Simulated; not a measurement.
# K2TeBr6, r2SCAN: a self-consistent calculation at fixed positions

Program: an electronic-structure code (development build), plane waves with its own PAW datasets. The cell is disordered. It was generated, and needn't be a real material.

## Input

Lengths are in Å, energies in eV and positions fractional. Keys for the starting density, mixing and convergence are left out.

```yaml
crystal:
  lattice:
    - [7.677187, -0.590503, 0.410688]
    - [0.314728, 7.411325, -3.966652]
    - [-0.025148, 1.439258, 4.675078]
  atoms:
    - { symbol: K, position: [0.978773, 0.012266, 0.601776] }
    - { symbol: K, position: [0.643059, 0.61815, 0.454189] }
    - { symbol: Te, position: [0.368207, 0.803618, 0.022549] }
    - { symbol: Br, position: [0.189046, 0.650442, 0.472841] }
    - { symbol: Br, position: [0.608788, 0.211033, 0.507036] }
    - { symbol: Br, position: [0.981416, 0.682543, 0.990062] }
    - { symbol: Br, position: [0.01322, 0.349997, 0.150954] }
    - { symbol: Br, position: [0.264861, 0.347842, 0.622377] }
    - { symbol: Br, position: [0.405213, 0.161776, 0.000724] }
kpoints:
  mp_grid: { grid: [3, 3, 4], shift: [0.0, 0.0, 0.0] }
magnetization:
  spin_polarized: false
scf:
  occupations: { method: gaussian, width: 0.0978 }
  lower_state_search: "off"
hamiltonian:
  pseudopotentials: { kind: paw }
  xc: r2scan
basis:
  ecutwfc: 500
```

## Result

- Free energy: -26839.2311 eV per cell, -2982.1368 eV per atom (its zero depends on the PAW datasets)
- Energy extrapolated to zero smearing: -26839.2080 eV per cell
- Valence electrons: 76
- k-points at the start of the run: 19
- Spin: not polarised

Electrons near each atom are the smooth valence density's integral over a sphere (radii in Å: K 1.40, Te 1.40, Br 1.40). The spheres may overlap, only waves up to 11 Å⁻¹ are summed, and the values aren't ionic charges.

| Atom | Electrons |
|---|---|
| K 1 | 7.78 |
| K 2 | 7.79 |
| Te 3 | 13.85 |
| Br 4 | 5.96 |
| Br 5 | 5.99 |
| Br 6 | 6.07 |
| Br 7 | 5.97 |
| Br 8 | 5.94 |
| Br 9 | 5.89 |

Long-wave Fourier components of the smooth valence density, as its integral over the cell times exp(-iG·r), in electrons:

| h k l | d, Å | Re | Im |
|---|---|---|---|
| 0 1 0 | 8.245 | -1.81 | 7.70 |
| 1 0 0 | 7.698 | -2.65 | -14.5 |
| 1 -1 0 | 5.778 | -7.44 | 0.33 |
| 1 1 0 | 5.487 | 2.79 | -2.86 |
| 0 0 1 | 4.801 | 0.04 | -0.63 |
| 0 1 -1 | 4.542 | 2.49 | 3.97 |
| 0 2 0 | 4.122 | -15.4 | -5.01 |
| 1 0 1 | 4.097 | -1.96 | -9.70 |
| 1 0 -1 | 4.050 | -5.04 | -13.5 |
| 1 -1 1 | 3.984 | -17.0 | 6.43 |
| 2 0 0 | 3.849 | 6.97 | 4.89 |
| 1 1 -1 | 3.844 | -0.86 | -12.5 |
| 0 1 1 | 3.842 | 8.15 | 13.4 |
| 1 -2 0 | 3.715 | 1.11 | 6.72 |

This state isn't known to be the ground state.
